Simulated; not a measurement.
# Sc2Cu2As2O2, a composed functional: a self-consistent calculation at fixed positions

Program: an electronic-structure code (development build), plane waves with its own PAW datasets. The cell is a known structure type with other elements put in, then strained and with its atoms displaced. It was generated, and needn't be a real material.

## Input

Lengths are in Å, energies in eV and positions fractional. Keys for the starting density, mixing and convergence are left out.

```yaml
crystal:
  lattice:
    - [3.847336, 0.018295, -0.029229]
    - [0.018295, 3.823562, 0.007713]
    - [-0.063437, 0.01674, 8.17755]
  atoms:
    - { symbol: Sc, position: [0.279297, 0.243385, 0.660471] }
    - { symbol: Sc, position: [0.725064, 0.776503, 0.343175] }
    - { symbol: Cu, position: [0.748411, 0.279279, 0.994205] }
    - { symbol: Cu, position: [0.262098, 0.729319, 0.999951] }
    - { symbol: As, position: [0.244509, 0.251288, 0.173164] }
    - { symbol: As, position: [0.770747, 0.765068, 0.816081] }
    - { symbol: O, position: [0.767823, 0.234102, 0.50075] }
    - { symbol: O, position: [0.262325, 0.734836, 0.511432] }
kpoints:
  mp_grid: { grid: [5, 5, 3], shift: [0.0, 0.0, 0.0] }
magnetization:
  spin_polarized: false
scf:
  occupations: { method: gaussian, width: 0.1951 }
  lower_state_search: "off"
hamiltonian:
  pseudopotentials: { kind: paw }
  xc:
    exchange: { pbe: { weight: 1.0, kappa: 0.557, mu: 0.2462 } }
    correlation: pbe
basis:
  ecutwfc: 420
```

## Result

- Free energy: -28408.0382 eV per cell, -3551.0048 eV per atom (its zero depends on the PAW datasets)
- Energy extrapolated to zero smearing: -28408.0079 eV per cell
- Valence electrons: 102
- k-points at the start of the run: 38
- Spin: not polarised

Electrons near each atom are the smooth valence density's integral over a sphere (radii in Å: Sc 1.40, Cu 1.40, As 1.40, O 0.95). The spheres may overlap, only waves up to 11 Å⁻¹ are summed, and the values aren't ionic charges.

| Atom | Electrons |
|---|---|
| Sc 1 | 9.41 |
| Sc 2 | 9.37 |
| Cu 3 | 18.88 |
| Cu 4 | 18.89 |
| As 5 | 14.27 |
| As 6 | 14.25 |
| O 7 | 5.58 |
| O 8 | 5.57 |

Long-wave Fourier components of the smooth valence density, as its integral over the cell times exp(-iG·r), in electrons:

| h k l | d, Å | Re | Im |
|---|---|---|---|
| 0 0 1 | 8.177 | 26.1 | 1.66 |
| 0 0 2 | 4.088 | 21.9 | -0.47 |
| 1 0 0 | 3.847 | -1.86 | -0.04 |
| 0 1 0 | 3.823 | -2.41 | -0.03 |
| 1 0 -1 | 3.502 | 8.97 | -1.59 |
| 0 1 1 | 3.469 | -13.2 | -0.44 |
| 1 0 1 | 3.460 | -7.84 | -0.04 |
| 0 1 -1 | 3.458 | 2.61 | -0.79 |
| 1 0 -2 | 2.823 | 26.0 | -1.50 |
| 0 1 2 | 2.798 | -29.5 | 0.70 |
| 0 1 -2 | 2.787 | 18.5 | -1.86 |
| 1 0 2 | 2.780 | -28.2 | 0.12 |
| 0 0 3 | 2.726 | 12.4 | 0.23 |
| 1 1 0 | 2.725 | 5.99 | 1.10 |

This state isn't known to be the ground state.
